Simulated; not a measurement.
# Y6Al2H6, r2SCAN: a self-consistent calculation at fixed positions

Program: an electronic-structure code (development build), plane waves with its own PAW datasets. The cell is a known structure type with other elements put in, at an estimated volume. It was generated, and needn't be a real material.

## Input

Lengths are in Å, energies in eV and positions fractional. Keys for the starting density, mixing and convergence are left out.

```yaml
crystal:
  lattice:
    - [6.919385, 0.0, 0.0]
    - [0.0, 3.510808, 0.0]
    - [0.0, 0.0, 9.807945]
  atoms:
    - { symbol: "Y", position: [0.49213, 0.5, 0.19895] }
    - { symbol: "Y", position: [0.00787, 0.5, 0.19895] }
    - { symbol: "Y", position: [0.99213, 0.5, 0.80105] }
    - { symbol: "Y", position: [0.50787, 0.5, 0.80105] }
    - { symbol: "Y", position: [0.25, 0.0, 0.45824] }
    - { symbol: "Y", position: [0.75, 0.0, 0.54176] }
    - { symbol: Al, position: [0.25, 0.0, 0.0068] }
    - { symbol: Al, position: [0.75, 0.0, 0.9932] }
    - { symbol: H, position: [0.4911, 0.5, 0.5655] }
    - { symbol: H, position: [0.0089, 0.5, 0.5655] }
    - { symbol: H, position: [0.9911, 0.5, 0.4345] }
    - { symbol: H, position: [0.5089, 0.5, 0.4345] }
    - { symbol: H, position: [0.25, 0.0, 0.2093] }
    - { symbol: H, position: [0.75, 0.0, 0.7907] }
kpoints:
  mp_grid: { grid: [3, 5, 2], shift: [0.0, 0.5, 0.5] }
magnetization:
  spin_polarized: false
scf:
  occupations: { method: fermi_dirac }
  lower_state_search: "off"
hamiltonian:
  pseudopotentials: { kind: paw }
  xc: r2scan
total_charge: 1
basis:
  ecutwfc: 500
```

## Result

- Free energy: -24347.1771 eV per cell, -1739.0841 eV per atom (its zero depends on the PAW datasets)
- Energy extrapolated to zero smearing: -24347.0799 eV per cell
- Valence electrons: 77
- k-points at the start of the run: 6
- Spin: not polarised

Electrons near each atom are the smooth valence density's integral over a sphere (radii in Å: Y 1.40, Al 1.40, H 0.66). The spheres may overlap, only waves up to 11 Å⁻¹ are summed, and the values aren't ionic charges.

| Atom | Electrons |
|---|---|
| Y 1 | 8.85 |
| Y 2 | 8.85 |
| Y 3 | 8.85 |
| Y 4 | 8.85 |
| Y 5 | 8.79 |
| Y 6 | 8.79 |
| Al 7 | 1.98 |
| Al 8 | 1.98 |
| H 9 | 0.63 |
| H 10 | 0.63 |
| H 11 | 0.63 |
| H 12 | 0.63 |
| H 13 | 0.65 |
| H 14 | 0.65 |

Long-wave Fourier components of the smooth valence density, as its integral over the cell times exp(-iG·r), in electrons:

| h k l | d, Å | Re | Im |
|---|---|---|---|
| 0 0 1 | 9.808 | -4.55 | 0.00 |
| 1 0 1 | 5.654 | -7.84 | 0.00 |
| 1 0 -1 | 5.654 | 7.84 | 0.00 |
| 0 0 2 | 4.904 | -7.67 | 0.00 |
| 1 0 2 | 4.001 | 5.16 | 0.00 |
| 1 0 -2 | 4.001 | -5.16 | 0.00 |
| 0 1 0 | 3.511 | -12.2 | 0.00 |
| 2 0 0 | 3.460 | 11.8 | 0.00 |
| 0 1 1 | 3.305 | -13.9 | 0.00 |
| 0 1 -1 | 3.305 | -13.9 | 0.00 |
| 0 0 3 | 3.269 | -27.0 | 0.00 |
| 2 0 1 | 3.263 | 13.8 | 0.00 |
| 2 0 -1 | 3.263 | 13.8 | 0.00 |
| 1 1 1 | 2.983 | -2.69 | 0.00 |

This state isn't known to be the ground state.
